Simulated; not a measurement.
# Li2La2Ti2O8, a composed functional +U: a self-consistent calculation at fixed positions

Program: an electronic-structure code (development build), plane waves with its own PAW datasets. The cell is disordered. It was generated, and needn't be a real material.

## Input

Lengths are in Å, energies in eV and positions fractional. Keys for the starting density, mixing and convergence are left out.

```yaml
crystal:
  lattice:
    - [6.117967, 0.337605, -0.82514]
    - [0.173044, 5.71026, 1.073437]
    - [0.137244, -0.037544, 5.376931]
  atoms:
    - { symbol: Li, position: [0.084432, 0.426202, 0.505309] }
    - { symbol: Li, position: [0.081957, 0.840908, 0.544775] }
    - { symbol: La, position: [0.844276, 0.857736, 0.036613] }
    - { symbol: La, position: [0.474657, 0.105784, 0.519539] }
    - { symbol: Ti, position: [0.369671, 0.696995, 0.182514] }
    - { symbol: Ti, position: [0.695272, 0.571247, 0.611686] }
    - { symbol: O, position: [0.868, 0.193694, 0.652864] }
    - { symbol: O, position: [0.602854, 0.251073, 0.085142] }
    - { symbol: O, position: [0.811137, 0.420396, 0.027621] }
    - { symbol: O, position: [0.165578, 0.413816, 0.062564] }
    - { symbol: O, position: [0.790385, 0.33447, 0.340246] }
    - { symbol: O, position: [0.061858, 0.223358, 0.888403] }
    - { symbol: O, position: [0.392643, 0.553867, 0.818154] }
    - { symbol: O, position: [0.201806, 0.974879, 0.858067] }
kpoints:
  mp_grid: { grid: [3, 3, 4], shift: [0.5, 0.5, 0.5] }
magnetization:
  spin_polarized: false
scf:
  occupations: { method: fermi_dirac }
  lower_state_search: "off"
hamiltonian:
  pseudopotentials: { kind: paw }
  xc: { exchange: r2scan, correlation: pbe }
  hubbard: { projectors: atomic, sites: [{ species: Ti, l: d, u_eff: 1.95 }] }
basis:
  ecutwfc: 500
```

## Result

- Free energy: -22474.5238 eV per cell, -1605.3231 eV per atom (its zero depends on the PAW datasets)
- Energy extrapolated to zero smearing: -22474.4197 eV per cell
- Valence electrons: 100
- k-points at the start of the run: 18
- Spin: not polarised

Electrons near each atom are the smooth valence density's integral over a sphere (radii in Å: Li 1.40, La 1.40, Ti 1.40, O 0.95). The spheres may overlap, only waves up to 11 Å⁻¹ are summed, and the values aren't ionic charges.

| Atom | Electrons |
|---|---|
| Li 1 | 2.99 |
| Li 2 | 2.91 |
| La 3 | 8.22 |
| La 4 | 8.19 |
| Ti 5 | 10.61 |
| Ti 6 | 10.75 |
| O 7 | 5.65 |
| O 8 | 5.51 |
| O 9 | 5.55 |
| O 10 | 5.50 |
| O 11 | 5.56 |
| O 12 | 5.47 |
| O 13 | 5.49 |
| O 14 | 5.59 |

Eigenvalues of the Hubbard occupation matrices (for one spin):

- Ti 5 3d: 0.10 0.18 0.21 0.47 0.64
- Ti 6 3d: 0.18 0.21 0.24 0.45 0.61

Long-wave Fourier components of the smooth valence density, as the integral over the cell of the density times exp(-iG·r), in electrons:

| h k l | d, Å | Re | Im |
|---|---|---|---|
| 1 0 0 | 6.127 | -1.69 | 7.45 |
| 0 1 0 | 5.701 | -11.6 | -7.24 |
| 0 0 1 | 5.253 | 10.5 | 4.13 |
| 1 1 0 | 4.350 | 13.5 | -14.1 |
| 0 1 1 | 4.281 | 1.81 | 4.91 |
| 1 0 -1 | 4.251 | 6.62 | -14.3 |
| 1 -1 0 | 4.017 | -4.88 | 2.04 |
| 1 0 1 | 3.769 | 5.78 | -3.22 |
| 1 -1 -1 | 3.575 | 1.06 | -4.60 |
| 0 1 -1 | 3.548 | -4.49 | -3.36 |
| 1 1 1 | 3.447 | 12.0 | 3.31 |
| 1 1 -1 | 3.262 | -4.13 | 4.53 |
| 2 0 0 | 3.063 | -9.88 | 4.76 |
| 1 -1 1 | 2.909 | 5.64 | 20.7 |

This state isn't known to be the ground state.
